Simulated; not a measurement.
# Ge2I4, r2SCAN: a self-consistent calculation at fixed positions

Program: an electronic-structure code (development build), plane waves with its own PAW datasets. The cell is a crystal's, with a point defect. It was generated, and needn't be a real material. It carries a charge of -1 e.

## Input

Lengths are in Å, energies in eV and positions fractional. Keys for the starting density, mixing and convergence are left out.

```yaml
crystal:
  lattice:
    - [6.226964, 3.556572, 0.000231]
    - [-2.080279, 3.564581, 0.036328]
    - [2.044107, 3.611647, 6.75963]
  atoms:
    - { symbol: Ge, position: [0.991845, 0.013928, 0.033097] }
    - { symbol: I, position: [0.525679, 0.45111, 0.954437] }
    - { symbol: I, position: [0.046836, 0.365671, 0.25657] }
    - { symbol: I, position: [0.541391, 0.93232, 0.23791] }
    - { symbol: I, position: [0.289842, 0.647064, 0.729094] }
    - { symbol: Ge, position: [0.747438, 0.063756, 0.739351] }
kpoints:
  mp_grid: { grid: [3, 5, 3], shift: [0.0, 0.0, 0.0] }
magnetization:
  spin_polarized: false
scf:
  occupations: { method: fermi_dirac }
  lower_state_search: "off"
hamiltonian:
  pseudopotentials: { kind: paw }
  xc: r2scan
total_charge: -1
basis:
  ecutwfc: 500
```

## Result

- Free energy: -38705.8584 eV per cell, -6450.9764 eV per atom (its zero depends on the PAW datasets)
- Energy extrapolated to zero smearing: -38705.8029 eV per cell
- Valence electrons: 97
- k-points at the start of the run: 23
- Spin: not polarised

Electrons near each atom are the smooth valence density's integral over a sphere (radii in Å: Ge 1.40, I 1.40). The spheres may overlap, only waves up to 11 Å⁻¹ are summed, and the values aren't ionic charges.

| Atom | Electrons |
|---|---|
| Ge 1 | 12.63 |
| I 2 | 15.34 |
| I 3 | 15.19 |
| I 4 | 15.26 |
| I 5 | 15.20 |
| Ge 6 | 12.75 |

Long-wave Fourier components of the smooth valence density, as the integral over the cell of the density times exp(-iG·r), in electrons:

| h k l | d, Å | Re | Im |
|---|---|---|---|
| 0 0 1 | 6.741 | 24.5 | -0.71 |
| 1 0 1 | 6.331 | -2.16 | -5.93 |
| 1 0 0 | 6.330 | -6.11 | 0.73 |
| 0 1 1 | 3.965 | -7.84 | -10.5 |
| 0 1 0 | 3.927 | 4.97 | -3.25 |
| 1 0 2 | 3.808 | 1.24 | -4.10 |
| 1 0 -1 | 3.808 | -1.72 | 12.1 |
| 1 -1 0 | 3.591 | -4.64 | 32.9 |
| 2 0 1 | 3.585 | 6.96 | -42.6 |
| 1 1 1 | 3.562 | -3.61 | 36.9 |
| 0 0 2 | 3.370 | -24.4 | -3.04 |
| 1 -1 -1 | 3.189 | 18.9 | -7.55 |
| 1 1 2 | 3.170 | 25.6 | -5.32 |
| 2 0 2 | 3.166 | 21.3 | 9.04 |

This state isn't known to be the ground state.
